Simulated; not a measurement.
# HgNd, PBE: a self-consistent calculation at fixed positions

Program: an electronic-structure code (development build), plane waves with its own PAW datasets. The cell matches entry 1523853 of the Crystallography Open Database, at 1.004 times its volume per atom.

## Input

Lengths are in Å, energies in eV and positions fractional. Keys for the starting density, mixing and convergence are left out.

```yaml
crystal:
  lattice:
    - [3.784408, 0.0, 0.0]
    - [0.0, 3.784408, 0.0]
    - [0.0, 0.0, 3.784408]
  atoms:
    - { symbol: Hg, position: [0.0, 0.0, 0.0] }
    - { symbol: Nd, position: [0.5, 0.5, 0.5] }
kpoints:
  mp_grid: { grid: [5, 5, 5], shift: [0.5, 0.5, 0.5] }
magnetization:
  spin_polarized: false
scf:
  occupations: { method: fermi_dirac }
  lower_state_search: "off"
hamiltonian:
  pseudopotentials: { kind: paw }
  xc: pbe
basis:
  ecutwfc: 420
```

## Result

- Free energy: -21143.7563 eV per cell, -10571.8782 eV per atom (its zero depends on the PAW datasets)
- Energy extrapolated to zero smearing: -21143.4341 eV per cell
- Valence electrons: 34
- k-points at the start of the run: 10
- Spin: not polarised

Electrons near each atom are the smooth valence density's integral over a sphere (radii in Å: Hg 1.40, Nd 1.40). The spheres may overlap, only waves up to 11 Å⁻¹ are summed, and the values aren't ionic charges.

| Atom | Electrons |
|---|---|
| Hg 1 | 18.68 |
| Nd 2 | 11.52 |

Long-wave Fourier components of the smooth valence density, as its integral over the cell times exp(-iG·r), in electrons:

| h k l | d, Å | Re | Im |
|---|---|---|---|
| 0 0 1 | 3.784 | 6.38 | 0.00 |
| 0 1 0 | 3.784 | 6.38 | 0.00 |
| 1 0 0 | 3.784 | 6.38 | 0.00 |
| 0 1 1 | 2.676 | 16.8 | 0.00 |
| 0 1 -1 | 2.676 | 16.8 | 0.00 |
| 1 0 1 | 2.676 | 16.8 | 0.00 |
| 1 0 -1 | 2.676 | 16.8 | 0.00 |
| 1 1 0 | 2.676 | 16.8 | 0.00 |
| 1 -1 0 | 2.676 | 16.8 | 0.00 |
| 1 1 1 | 2.185 | 4.73 | 0.00 |
| 1 1 -1 | 2.185 | 4.73 | 0.00 |
| 1 -1 1 | 2.185 | 4.73 | 0.00 |
| 1 -1 -1 | 2.185 | 4.73 | 0.00 |
| 0 0 2 | 1.892 | 9.76 | 0.00 |

This state isn't known to be the ground state.
